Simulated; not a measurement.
# Sr2In2S4O2, PBE: a self-consistent calculation at fixed positions

Program: an electronic-structure code (development build), plane waves with its own PAW datasets. The cell is a known structure type with other elements put in, at an estimated volume. It was generated, and needn't be a real material.

## Input

Lengths are in Å, energies in eV and positions fractional. Keys for the starting density, mixing and convergence are left out.

```yaml
crystal:
  lattice:
    - [4.085619, 0.0, 0.0]
    - [0.0, 4.070145, 0.0]
    - [0.0, 0.0, 12.69647]
  atoms:
    - { symbol: Sr, position: [0.25, 0.25, 0.09806] }
    - { symbol: Sr, position: [0.75, 0.75, 0.90194] }
    - { symbol: In, position: [0.25, 0.25, 0.60783] }
    - { symbol: In, position: [0.75, 0.75, 0.39217] }
    - { symbol: S, position: [0.25, 0.25, 0.4116] }
    - { symbol: S, position: [0.75, 0.75, 0.5884] }
    - { symbol: S, position: [0.25, 0.25, 0.7909] }
    - { symbol: S, position: [0.75, 0.75, 0.2091] }
    - { symbol: O, position: [0.75, 0.25, 0.0] }
    - { symbol: O, position: [0.25, 0.75, 0.0] }
kpoints:
  mp_grid: { grid: [5, 5, 2], shift: [0.0, 0.0, 0.0] }
magnetization:
  spin_polarized: false
scf:
  occupations: { method: fermi_dirac }
  lower_state_search: "off"
hamiltonian:
  pseudopotentials: { kind: paw }
  xc: pbe
basis:
  ecutwfc: 420
```

## Result

- Free energy: -23033.2543 eV per cell, -2303.3254 eV per atom (its zero depends on the PAW datasets)
- Energy extrapolated to zero smearing: -23033.1030 eV per cell
- Valence electrons: 82
- k-points at the start of the run: 18
- Spin: not polarised

Electrons near each atom are the smooth valence density's integral over a sphere (radii in Å: Sr 1.40, In 1.40, S 1.32, O 0.95). The spheres may overlap, only waves up to 11 Å⁻¹ are summed, and the values aren't ionic charges.

| Atom | Electrons |
|---|---|
| Sr 1 | 8.19 |
| Sr 2 | 8.19 |
| In 3 | 11.44 |
| In 4 | 11.44 |
| S 5 | 5.28 |
| S 6 | 5.28 |
| S 7 | 5.27 |
| S 8 | 5.27 |
| O 9 | 5.53 |
| O 10 | 5.53 |

Long-wave Fourier components of the smooth valence density, as its integral over the cell times exp(-iG·r), in electrons:

| h k l | d, Å | Re | Im |
|---|---|---|---|
| 0 0 1 | 12.697 | 1.08 | 0.00 |
| 0 0 2 | 6.348 | 17.2 | 0.00 |
| 0 0 3 | 4.232 | 10.6 | 0.00 |
| 1 0 1 | 3.889 | 7.67 | 0.00 |
| 1 0 -1 | 3.889 | -7.67 | 0.00 |
| 0 1 1 | 3.876 | 7.66 | 0.00 |
| 0 1 -1 | 3.876 | -7.66 | 0.00 |
| 1 0 2 | 3.436 | -17.6 | 0.00 |
| 1 0 -2 | 3.436 | 17.6 | 0.00 |
| 0 1 2 | 3.426 | -17.6 | 0.00 |
| 0 1 -2 | 3.426 | 17.6 | 0.00 |
| 0 0 4 | 3.174 | -13.0 | 0.00 |
| 1 0 3 | 2.939 | -4.45 | 0.00 |
| 1 0 -3 | 2.939 | 4.45 | 0.00 |

This state isn't known to be the ground state.
